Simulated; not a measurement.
# Hg2Eu, a composed functional: a self-consistent calculation at fixed positions

Program: an electronic-structure code (development build), plane waves with its own PAW datasets. The cell is a known structure type with other elements put in, at an estimated volume. It was generated, and needn't be a real material.

## Input

Lengths are in Å, energies in eV and positions fractional. Keys for the starting density, mixing and convergence are left out.

```yaml
crystal:
  lattice:
    - [4.976819, 0.0, 0.0]
    - [-2.488409, 4.310052, 0.0]
    - [0.0, 0.0, 3.906535]
  atoms:
    - { symbol: Hg, position: [0.3333, 0.6667, 0.5] }
    - { symbol: Hg, position: [0.6666, 0.3333, 0.5] }
    - { symbol: Eu, position: [0.0, 0.0, 0.0] }
kpoints:
  mp_grid: { grid: [4, 4, 5], shift: [0.0, 0.0, 0.5] }
magnetization:
  spin_polarized: false
scf:
  occupations: { method: fermi_dirac }
  lower_state_search: standard
hamiltonian:
  pseudopotentials: { kind: paw }
  xc: { exchange: r2scan, correlation: pbesol }
basis:
  ecutwfc: 500
```

## Result

- Free energy: -36469.4294 eV per cell, -12156.4765 eV per atom (its zero depends on the PAW datasets)
- Energy extrapolated to zero smearing: -36469.3447 eV per cell
- Valence electrons: 57
- k-points at the start of the run: 42 (the crystal's symmetry wasn't imposed)
- Spin: not polarised

Electrons near each atom are the smooth valence density's integral over a sphere (radii in Å: Hg 1.40, Eu 1.40). The spheres may overlap, only waves up to 11 Å⁻¹ are summed, and the values aren't ionic charges.

| Atom | Electrons |
|---|---|
| Hg 1 | 18.64 |
| Hg 2 | 18.64 |
| Eu 3 | 14.61 |

Long-wave Fourier components of the smooth valence density, as its integral over the cell times exp(-iG·r), in electrons:

| h k l | d, Å | Re | Im |
|---|---|---|---|
| 0 1 0 | 4.310 | -3.42 | 0.00 |
| 1 0 0 | 4.310 | -3.43 | 0.00 |
| 1 -1 0 | 4.310 | -3.43 | 0.00 |
| 0 0 1 | 3.906 | -18.4 | 0.00 |
| 0 1 1 | 2.894 | 21.4 | 0.00 |
| 0 1 -1 | 2.894 | 21.4 | 0.00 |
| 1 0 1 | 2.894 | 21.4 | 0.00 |
| 1 0 -1 | 2.894 | 21.4 | 0.00 |
| 1 -1 1 | 2.894 | 21.4 | 0.00 |
| 1 -1 -1 | 2.894 | 21.4 | 0.00 |
| 1 1 0 | 2.488 | 28.7 | 0.01 |
| 1 -2 0 | 2.488 | 28.7 | 0.01 |
| 2 -1 0 | 2.488 | 28.7 | 0.01 |
| 0 2 0 | 2.155 | -1.99 | 0.00 |

This state isn't known to be the ground state.
